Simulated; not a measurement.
# TaCuN2, PBE: a self-consistent calculation at fixed positions

Program: an electronic-structure code (development build), plane waves with its own PAW datasets. The cell is strained, with displaced atoms. It was generated, and needn't be a real material.

## Input

Lengths are in Å, energies in eV and positions fractional. Keys for the starting density, mixing and convergence are left out.

```yaml
crystal:
  lattice:
    - [3.163262, -0.017378, -0.020402]
    - [-1.59668, 2.824786, -0.020808]
    - [-0.027782, -1.943761, 5.995788]
  atoms:
    - { symbol: Ta, position: [0.513028, 0.992918, 0.485808] }
    - { symbol: Cu, position: [0.03351, 0.053145, 0.005179], spin: 1, spin_axis: [1.0, 0.0, 0.0] }
    - { symbol: "N", position: [0.15269, 0.309071, 0.339038] }
    - { symbol: "N", position: [0.860127, 0.709963, 0.636123] }
kpoints:
  mp_grid: { grid: [7, 7, 3], shift: [0.5, 0.0, 0.0] }
magnetization:
  noncollinear: true
  spin_orbit: false
  spin_spiral: { q: [0.031, 0.228, 0.003] }
scf:
  occupations: { method: methfessel_paxton, width: 0.0321 }
hamiltonian:
  pseudopotentials: { kind: paw }
  xc: pbe
basis:
  ecutwfc: 420
```

## Result

- Free energy: -17325.7219 eV per cell, -4331.4305 eV per atom (its zero depends on the PAW datasets)
- Energy extrapolated to zero smearing: -17325.7219 eV per cell
- Valence electrons: 42
- k-points at the start of the run: 74
- Spin: spinor wavefunctions, with every site's spin moment under 0.01 μB

Electrons near each atom are the smooth valence density's integral over a sphere (radii in Å: Ta 1.40, Cu 1.40, N 1.02). The spheres may overlap, only waves up to 11 Å⁻¹ are summed, and the values aren't ionic charges.

| Atom | Electrons |
|---|---|
| Ta 1 | 11.96 |
| Cu 2 | 18.33 |
| N 3 | 5.17 |
| N 4 | 5.07 |

Long-wave Fourier components of the smooth valence density, as its integral over the cell times exp(-iG·r), in electrons:

| h k l | d, Å | Re | Im |
|---|---|---|---|
| 0 0 1 | 5.974 | 1.59 | -1.93 |
| 0 0 2 | 2.987 | 18.9 | -0.12 |
| 0 1 -1 | 2.791 | 13.7 | -4.76 |
| 1 -1 0 | 2.738 | 11.7 | 2.54 |
| 1 0 0 | 2.704 | 11.7 | -2.58 |
| 0 1 0 | 2.669 | 16.5 | -4.13 |
| 1 -1 1 | 2.647 | 21.1 | 1.21 |
| 1 0 -1 | 2.641 | 20.6 | -3.54 |
| 0 1 -2 | 2.408 | 12.9 | -3.08 |
| 1 -1 -1 | 2.357 | 11.8 | 1.30 |
| 1 0 1 | 2.318 | 11.6 | -3.23 |
| 1 0 -2 | 2.203 | 3.47 | 0.23 |
| 1 -1 2 | 2.192 | 3.37 | -0.35 |
| 0 1 1 | 2.191 | 4.54 | -4.98 |

This state isn't known to be the ground state.
